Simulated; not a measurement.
# Y2O4Cu2, r2SCAN: a self-consistent calculation at fixed positions

Program: an electronic-structure code (development build), plane waves with its own PAW datasets. The cell is a slab in vacuum. It was generated, and needn't be a real material.

## Input

Lengths are in Å, energies in eV and positions fractional. Keys for the starting density, mixing and convergence are left out.

```yaml
crystal:
  lattice:
    - [3.459332, 0.0, 0.0]
    - [1.744952, 3.071413, 0.0]
    - [0.0, 0.0, 21.04418]
  atoms:
    - { symbol: "Y", position: [0.966435, 0.954638, 0.441212] }
    - { symbol: "Y", position: [0.009472, 0.957614, 0.177261] }
    - { symbol: O, position: [0.267751, 0.212877, 0.498601] }
    - { symbol: O, position: [0.668808, 0.597791, 0.222292] }
    - { symbol: O, position: [0.323999, 0.240725, 0.135865] }
    - { symbol: O, position: [0.630169, 0.545436, 0.40041] }
    - { symbol: Cu, position: [0.351683, 0.354949, 0.042838] }
    - { symbol: Cu, position: [0.636338, 0.624634, 0.311098] }
kpoints:
  mp_grid: { grid: [6, 6, 1], shift: [0.0, 0.5, 0.0] }
magnetization:
  spin_polarized: false
scf:
  occupations: { method: fermi_dirac }
  lower_state_search: "off"
hamiltonian:
  pseudopotentials: { kind: paw }
  xc: r2scan
basis:
  ecutwfc: 500
```

## Result

- Free energy: -23261.6110 eV per cell, -2907.7014 eV per atom (its zero depends on the PAW datasets)
- Energy extrapolated to zero smearing: -23261.5344 eV per cell
- Valence electrons: 84
- k-points at the start of the run: 18
- Spin: not polarised

Electrons near each atom are the smooth valence density's integral over a sphere (radii in Å: Y 1.40, O 0.95, Cu 1.40). The spheres may overlap, only waves up to 11 Å⁻¹ are summed, and the values aren't ionic charges.

| Atom | Electrons |
|---|---|
| Y 1 | 9.25 |
| Y 2 | 9.27 |
| O 3 | 5.58 |
| O 4 | 5.79 |
| O 5 | 5.80 |
| O 6 | 5.81 |
| Cu 7 | 18.09 |
| Cu 8 | 18.75 |

Long-wave Fourier components of the smooth valence density, as its integral over the cell times exp(-iG·r), in electrons:

| h k l | d, Å | Re | Im |
|---|---|---|---|
| 0 0 1 | 21.044 | -0.10 | -50.0 |
| 0 0 2 | 10.522 | 5.28 | -0.11 |
| 0 0 3 | 7.015 | 3.74 | -15.8 |
| 0 0 4 | 5.261 | 7.40 | -7.65 |
| 0 0 5 | 4.209 | -2.52 | -11.5 |
| 0 0 6 | 3.507 | 11.9 | -3.80 |
| 0 1 0 | 3.071 | -15.9 | -3.45 |
| 0 1 1 | 3.039 | 2.95 | -3.34 |
| 0 1 -1 | 3.039 | -13.3 | -26.5 |
| 1 1 0 | 3.021 | -2.24 | -4.30 |
| 1 0 0 | 3.008 | -15.7 | -1.17 |
| 0 0 7 | 3.006 | 3.82 | -28.3 |
| 1 1 1 | 2.990 | -18.8 | 19.4 |
| 1 1 -1 | 2.990 | 7.83 | 23.1 |

This state isn't known to be the ground state.
